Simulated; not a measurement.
# Gd2Cs2Cd2Se6, PBE: a self-consistent calculation at fixed positions

Program: an electronic-structure code (development build), plane waves with its own PAW datasets. The cell matches entry 4313792 of the Crystallography Open Database, at 0.977 times its volume per atom.

## Input

Lengths are in Å, energies in eV and positions fractional. Keys for the starting density, mixing and convergence are left out.

```yaml
crystal:
  lattice:
    - [4.245907, 0.0, 0.0]
    - [2.122954, -7.855981, 0.0]
    - [0.0, 0.0, -11.070084]
  atoms:
    - { symbol: Gd, position: [0.0, 0.0, 0.0] }
    - { symbol: Gd, position: [0.0, 0.0, 0.5] }
    - { symbol: Cs, position: [0.74231, 0.51538, 0.75] }
    - { symbol: Cs, position: [0.25769, 0.48462, 0.25] }
    - { symbol: Cd, position: [0.45829, 0.08342, 0.75] }
    - { symbol: Cd, position: [0.54171, 0.91658, 0.25] }
    - { symbol: Se, position: [0.37863, 0.24274, 0.95287] }
    - { symbol: Se, position: [0.62137, 0.75726, 0.45287] }
    - { symbol: Se, position: [0.62137, 0.75726, 0.04713] }
    - { symbol: Se, position: [0.37863, 0.24274, 0.54713] }
    - { symbol: Se, position: [0.0596, 0.8808, 0.75] }
    - { symbol: Se, position: [0.9404, 0.1192, 0.25] }
kpoints:
  mp_grid: { grid: [5, 3, 2], shift: [0.0, 0.0, 0.0] }
magnetization:
  spin_polarized: false
scf:
  occupations: { method: fermi_dirac }
  lower_state_search: "off"
hamiltonian:
  pseudopotentials: { kind: paw }
  xc: pbe
basis:
  ecutwfc: 420
```

## Result

- Free energy: -79331.0757 eV per cell, -6610.9230 eV per atom (its zero depends on the PAW datasets)
- Energy extrapolated to zero smearing: -79330.2225 eV per cell
- Valence electrons: 190
- k-points at the start of the run: 16
- Spin: not polarised

Electrons near each atom are the smooth valence density's integral over a sphere (radii in Å: Gd 1.40, Cs 1.40, Cd 1.40, Se 1.40). The spheres may overlap, only waves up to 11 Å⁻¹ are summed, and the values aren't ionic charges.

| Atom | Electrons |
|---|---|
| Gd 1 | 15.80 |
| Gd 2 | 15.80 |
| Cs 3 | 6.72 |
| Cs 4 | 6.72 |
| Cd 5 | 18.90 |
| Cd 6 | 18.90 |
| Se 7 | 15.07 |
| Se 8 | 15.07 |
| Se 9 | 15.07 |
| Se 10 | 15.07 |
| Se 11 | 15.13 |
| Se 12 | 15.13 |

Long-wave Fourier components of the smooth valence density, as its integral over the cell times exp(-iG·r), in electrons:

| h k l | d, Å | Re | Im |
|---|---|---|---|
| 0 1 0 | 7.856 | 74.8 | 0.00 |
| 0 1 1 | 6.407 | 13.9 | 0.00 |
| 0 1 -1 | 6.407 | -13.9 | 0.00 |
| 0 0 2 | 5.535 | 1.19 | 0.00 |
| 0 1 2 | 4.525 | -8.14 | 0.00 |
| 0 1 -2 | 4.525 | -8.14 | 0.00 |
| 1 0 0 | 4.099 | -18.4 | 0.00 |
| 1 1 0 | 4.099 | -18.4 | 0.00 |
| 0 2 0 | 3.928 | 1.25 | 0.00 |
| 1 0 1 | 3.844 | 18.4 | 0.00 |
| 1 0 -1 | 3.844 | -18.4 | 0.00 |
| 1 1 1 | 3.844 | -18.4 | 0.00 |
| 1 1 -1 | 3.844 | 18.4 | 0.00 |
| 0 2 1 | 3.702 | 4.57 | 0.00 |

This state isn't known to be the ground state.
